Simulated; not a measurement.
# Se8Mg2Sc4, PBE: a self-consistent calculation at fixed positions

Program: an electronic-structure code (development build), plane waves with its own PAW datasets. The cell is a known structure type with other elements put in, then strained and with its atoms displaced. It was generated, and needn't be a real material.

## Input

Lengths are in Å, energies in eV and positions fractional. Keys for the starting density, mixing and convergence are left out.

```yaml
crystal:
  lattice:
    - [0.002346, 5.613593, 5.615465]
    - [5.615199, -0.000551, 5.618362]
    - [5.616387, 5.617679, -0.001739]
  atoms:
    - { symbol: Se, position: [0.376463, 0.382302, 0.390107] }
    - { symbol: Se, position: [0.406575, 0.858471, 0.865275] }
    - { symbol: Se, position: [0.367989, 0.398419, 0.850492] }
    - { symbol: Se, position: [0.872207, 0.399748, 0.865127] }
    - { symbol: Se, position: [0.859556, 0.365006, 0.375434] }
    - { symbol: Se, position: [0.873989, 0.853782, 0.870384] }
    - { symbol: Se, position: [0.384267, 0.840904, 0.37886] }
    - { symbol: Se, position: [0.848998, 0.86817, 0.39565] }
    - { symbol: Mg, position: [0.989118, 0.984291, 0.009304] }
    - { symbol: Mg, position: [0.257468, 0.224652, 0.260688] }
    - { symbol: Sc, position: [0.63351, 0.63601, 0.621061] }
    - { symbol: Sc, position: [0.127317, 0.606286, 0.624779] }
    - { symbol: Sc, position: [0.625868, 0.64559, 0.124511] }
    - { symbol: Sc, position: [0.620237, 0.112893, 0.629216] }
kpoints:
  mp_grid: { grid: [3, 3, 3], shift: [0.0, 0.0, 0.0] }
magnetization:
  spin_polarized: false
scf:
  occupations: { method: fermi_dirac }
  lower_state_search: "off"
hamiltonian:
  pseudopotentials: { kind: paw }
  xc: pbe
total_charge: 1
basis:
  ecutwfc: 420
```

## Result

- Free energy: -56171.7283 eV per cell, -4012.2663 eV per atom (its zero depends on the PAW datasets)
- Energy extrapolated to zero smearing: -56171.6478 eV per cell
- Valence electrons: 191
- k-points at the start of the run: 14
- Spin: not polarised

Electrons near each atom are the smooth valence density's integral over a sphere (radii in Å: Se 1.40, Mg 1.40, Sc 1.40). The spheres may overlap, only waves up to 11 Å⁻¹ are summed, and the values aren't ionic charges.

| Atom | Electrons |
|---|---|
| Se 1 | 15.06 |
| Se 2 | 15.10 |
| Se 3 | 15.02 |
| Se 4 | 15.05 |
| Se 5 | 15.01 |
| Se 6 | 15.11 |
| Se 7 | 15.13 |
| Se 8 | 15.13 |
| Mg 9 | 8.91 |
| Mg 10 | 8.93 |
| Sc 11 | 9.50 |
| Sc 12 | 9.54 |
| Sc 13 | 9.52 |
| Sc 14 | 9.44 |

Long-wave Fourier components of the smooth valence density, as its integral over the cell times exp(-iG·r), in electrons:

| h k l | d, Å | Re | Im |
|---|---|---|---|
| 0 0 1 | 6.488 | -10.7 | 9.58 |
| 0 1 0 | 6.486 | -10.1 | 14.1 |
| 1 1 1 | 6.485 | -10.7 | -11.6 |
| 1 0 0 | 6.481 | -9.83 | 10.3 |
| 1 1 0 | 5.618 | -5.75 | 0.52 |
| 1 0 1 | 5.616 | 3.65 | 1.39 |
| 0 1 1 | 5.615 | -1.89 | -0.64 |
| 0 1 -1 | 3.973 | 16.6 | 8.07 |
| 1 1 2 | 3.972 | 16.3 | 5.18 |
| 1 2 1 | 3.972 | 16.4 | 4.29 |
| 1 0 -1 | 3.971 | 16.5 | 0.71 |
| 2 1 1 | 3.970 | 16.1 | 5.62 |
| 1 -1 0 | 3.969 | 16.2 | 8.03 |
| 1 1 -1 | 3.388 | 18.0 | -12.4 |

This state isn't known to be the ground state.
